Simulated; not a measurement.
# FI2O2, r2SCAN: a self-consistent calculation at fixed positions

Program: an electronic-structure code (development build), plane waves with its own PAW datasets. The cell is a slab in vacuum. It was generated, and needn't be a real material.

## Input

Lengths are in Å, energies in eV and positions fractional. Keys for the starting density, mixing and convergence are left out.

```yaml
crystal:
  lattice:
    - [3.647536, 0.0, 0.0]
    - [-0.097704, 3.621258, 0.0]
    - [0.0, 0.0, 22.90011447]
  atoms:
    - { symbol: F, position: [0.047292, 0.06773, 0.37719535] }
    - { symbol: I, position: [0.538317, 0.506944, 0.62882282] }
    - { symbol: I, position: [0.108541, 0.017357, 0.48975252] }
    - { symbol: O, position: [0.572611, 0.104262, 0.37203276] }
    - { symbol: O, position: [0.094545, 0.554816, 0.37117718] }
kpoints:
  mp_grid: { grid: [5, 5, 1], shift: [0.5, 0.0, 0.0] }
magnetization:
  spin_polarized: false
scf:
  occupations: { method: fermi_dirac, width: 0.0226 }
  lower_state_search: "off"
hamiltonian:
  pseudopotentials: { kind: paw }
  xc: r2scan
efield:
  axis: 3
  dipole_correction: true
basis:
  ecutwfc: 500
```

## Result

- Free energy: -16986.9505 eV per cell, -3397.3901 eV per atom (its zero depends on the PAW datasets)
- Energy extrapolated to zero smearing: -16986.9441 eV per cell
- Valence electrons: 53
- k-points at the start of the run: 13
- Spin: not polarised

Electrons near each atom are the smooth valence density's integral over a sphere (radii in Å: F 0.96, I 1.40, O 0.95). The spheres may overlap, only waves up to 11 Å⁻¹ are summed, and the values aren't ionic charges.

| Atom | Electrons |
|---|---|
| F 1 | 6.51 |
| I 2 | 14.86 |
| I 3 | 14.80 |
| O 4 | 5.15 |
| O 5 | 5.14 |

Long-wave Fourier components of the smooth valence density, as its integral over the cell times exp(-iG·r), in electrons:

| h k l | d, Å | Re | Im |
|---|---|---|---|
| 0 0 1 | 22.900 | -41.6 | -2.42 |
| 0 0 2 | 11.450 | 14.9 | 4.40 |
| 0 0 3 | 7.633 | 9.65 | -5.23 |
| 0 0 4 | 5.725 | -17.7 | 4.39 |
| 0 0 5 | 4.580 | 6.71 | -2.45 |
| 0 0 6 | 3.817 | 13.4 | 0.99 |
| 1 0 0 | 3.646 | 2.67 | -6.72 |
| 0 1 0 | 3.621 | 4.24 | -4.32 |
| 1 0 1 | 3.601 | -8.73 | -5.33 |
| 1 0 -1 | 3.601 | -0.72 | 19.1 |
| 0 1 1 | 3.577 | -9.51 | -8.61 |
| 0 1 -1 | 3.577 | -3.62 | 15.5 |
| 1 0 2 | 3.474 | 15.1 | 9.85 |
| 1 0 -2 | 3.474 | 3.57 | -24.2 |

This state isn't known to be the ground state.
